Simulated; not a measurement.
# PbVO3, HSE06: a self-consistent calculation at fixed positions

Program: an electronic-structure code (development build), plane waves with its own PAW datasets. The cell matches entry 4004043 of the Crystallography Open Database, at 0.966 times its volume per atom.

## Input

Lengths are in Å, energies in eV and positions fractional. Keys for the starting density, mixing and convergence are left out.

```yaml
crystal:
  lattice:
    - [3.76369596, 0.0, 0.0]
    - [0.0, 3.76369596, 0.0]
    - [0.0, 0.0, 4.64449261]
  atoms:
    - { symbol: Pb, position: [0.0, 0.0, 0.0] }
    - { symbol: V, position: [0.5, 0.5, 0.5674], spin: 2.0 }
    - { symbol: O, position: [0.5, 0.5, 0.2102] }
    - { symbol: O, position: [0.5, 0.0, 0.6915] }
    - { symbol: O, position: [0.0, 0.5, 0.6915] }
kpoints:
  mp_grid: { grid: [5, 5, 4], shift: [0, 0, 0] }
magnetization:
  spin_polarized: true
scf:
  occupations: { method: fermi_dirac }
hamiltonian:
  pseudopotentials: { kind: paw }
  xc: hse06
basis:
  ecutwfc: 420
```

## Result

- Free energy: -16525.0888 eV per cell, -3305.0178 eV per atom (its zero depends on the PAW datasets)
- Energy extrapolated to zero smearing: -16525.0888 eV per cell
- Valence electrons: 45
- k-points at the start of the run: 18
- Spin: collinear
- Total spin moment of the cell: about 1.0 μB

Electrons near each atom are the smooth valence density's integral over a sphere (radii in Å: Pb 1.40, V 1.40, O 0.95). The spheres may overlap, only waves up to 11 Å⁻¹ are summed, and the values aren't ionic charges. The spin moments are the program's own, from other spheres that don't overlap.

| Atom | Electrons | Spin moment, μB |
|---|---|---|
| Pb 1 | 11.94 | 0.00 |
| V 2 | 13.49 | 0.72 |
| O 3 | 5.74 | -0.08 |
| O 4 | 5.77 | 0.01 |
| O 5 | 5.77 | 0.01 |

Long-wave Fourier components of the smooth valence density, as its integral over the cell times exp(-iG·r), in electrons:

| h k l | d, Å | Re | Im |
|---|---|---|---|
| 0 0 1 | 4.644 | -1.68 | 9.03 |
| 0 1 0 | 3.764 | -5.23 | 0.00 |
| 1 0 0 | 3.764 | -5.23 | 0.00 |
| 0 1 1 | 2.924 | 13.5 | 0.97 |
| 0 1 -1 | 2.924 | 13.5 | -0.97 |
| 1 0 1 | 2.924 | 13.5 | 0.97 |
| 1 0 -1 | 2.924 | 13.5 | -0.97 |
| 1 1 0 | 2.661 | 9.79 | 0.00 |
| 1 -1 0 | 2.661 | 9.79 | 0.00 |
| 0 0 2 | 2.322 | 1.24 | -11.8 |
| 1 1 1 | 2.309 | 2.92 | -7.69 |
| 1 1 -1 | 2.309 | 2.92 | 7.69 |
| 1 -1 1 | 2.309 | 2.92 | -7.69 |
| 1 -1 -1 | 2.309 | 2.92 | 7.69 |

This state isn't known to be the ground state. A hybrid can settle in a wrong state on a partly filled d or f shell, so these values are doubtful.
